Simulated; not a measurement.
# GdDy2O4I, PBE: a self-consistent calculation at fixed positions

Program: an electronic-structure code (development build), plane waves with its own PAW datasets. The cell is a known structure type with other elements put in, then strained and with its atoms displaced. It was generated, and needn't be a real material.

## Input

Lengths are in Å, energies in eV and positions fractional. Keys for the starting density, mixing and convergence are left out.

```yaml
crystal:
  lattice:
    - [3.89275, 0.009694, 0.002281]
    - [0.009694, 3.893512, -0.001527]
    - [0.005564, -0.003726, 9.476858]
  atoms:
    - { symbol: Gd, position: [0.980475, 0.987648, 0.003375] }
    - { symbol: Dy, position: [0.522686, 0.484674, 0.741032] }
    - { symbol: Dy, position: [0.487009, 0.497636, 0.257889] }
    - { symbol: O, position: [0.507019, 0.010942, 0.853274] }
    - { symbol: O, position: [0.000859, 0.500226, 0.858223] }
    - { symbol: O, position: [0.501868, 0.024071, 0.143011] }
    - { symbol: O, position: [0.012804, 0.48657, 0.138208] }
    - { symbol: I, position: [0.991899, 0.040008, 0.499061] }
kpoints:
  mp_grid: { grid: [5, 5, 2], shift: [0.5, 0.5, 0.0] }
magnetization:
  spin_polarized: false
scf:
  occupations: { method: fermi_dirac }
  lower_state_search: "off"
hamiltonian:
  pseudopotentials: { kind: paw }
  xc: pbe
basis:
  ecutwfc: 420
```

## Result

- Free energy: -40323.9858 eV per cell, -5040.4982 eV per atom (its zero depends on the PAW datasets)
- Energy extrapolated to zero smearing: -40322.9355 eV per cell
- Valence electrons: 99
- k-points at the start of the run: 26
- Spin: not polarised

Electrons near each atom are the smooth valence density's integral over a sphere (radii in Å: Gd 1.40, Dy 1.40, O 0.95, I 1.40). The spheres may overlap, only waves up to 11 Å⁻¹ are summed, and the values aren't ionic charges.

| Atom | Electrons |
|---|---|
| Gd 1 | 15.91 |
| Dy 2 | 18.07 |
| Dy 3 | 18.06 |
| O 4 | 5.67 |
| O 5 | 5.67 |
| O 6 | 5.69 |
| O 7 | 5.68 |
| I 8 | 15.14 |

Long-wave Fourier components of the smooth valence density, as its integral over the cell times exp(-iG·r), in electrons:

| h k l | d, Å | Re | Im |
|---|---|---|---|
| 0 0 1 | 9.477 | 13.6 | -0.28 |
| 0 0 2 | 4.738 | -9.35 | -0.75 |
| 0 1 0 | 3.893 | -4.99 | -5.29 |
| 1 0 0 | 3.893 | -4.51 | 2.92 |
| 0 1 -1 | 3.602 | 1.42 | 3.22 |
| 1 0 1 | 3.602 | -1.53 | 0.51 |
| 0 1 1 | 3.600 | 2.43 | 2.77 |
| 1 0 -1 | 3.599 | 5.56 | 0.91 |
| 0 0 3 | 3.159 | -12.4 | -1.43 |
| 1 0 2 | 3.010 | 46.1 | 0.91 |
| 0 1 -2 | 3.009 | 45.8 | 0.13 |
| 0 1 2 | 3.007 | 44.2 | -0.18 |
| 1 0 -2 | 3.006 | 46.4 | 1.16 |
| 1 1 0 | 2.760 | 25.4 | 1.88 |

This state isn't known to be the ground state.
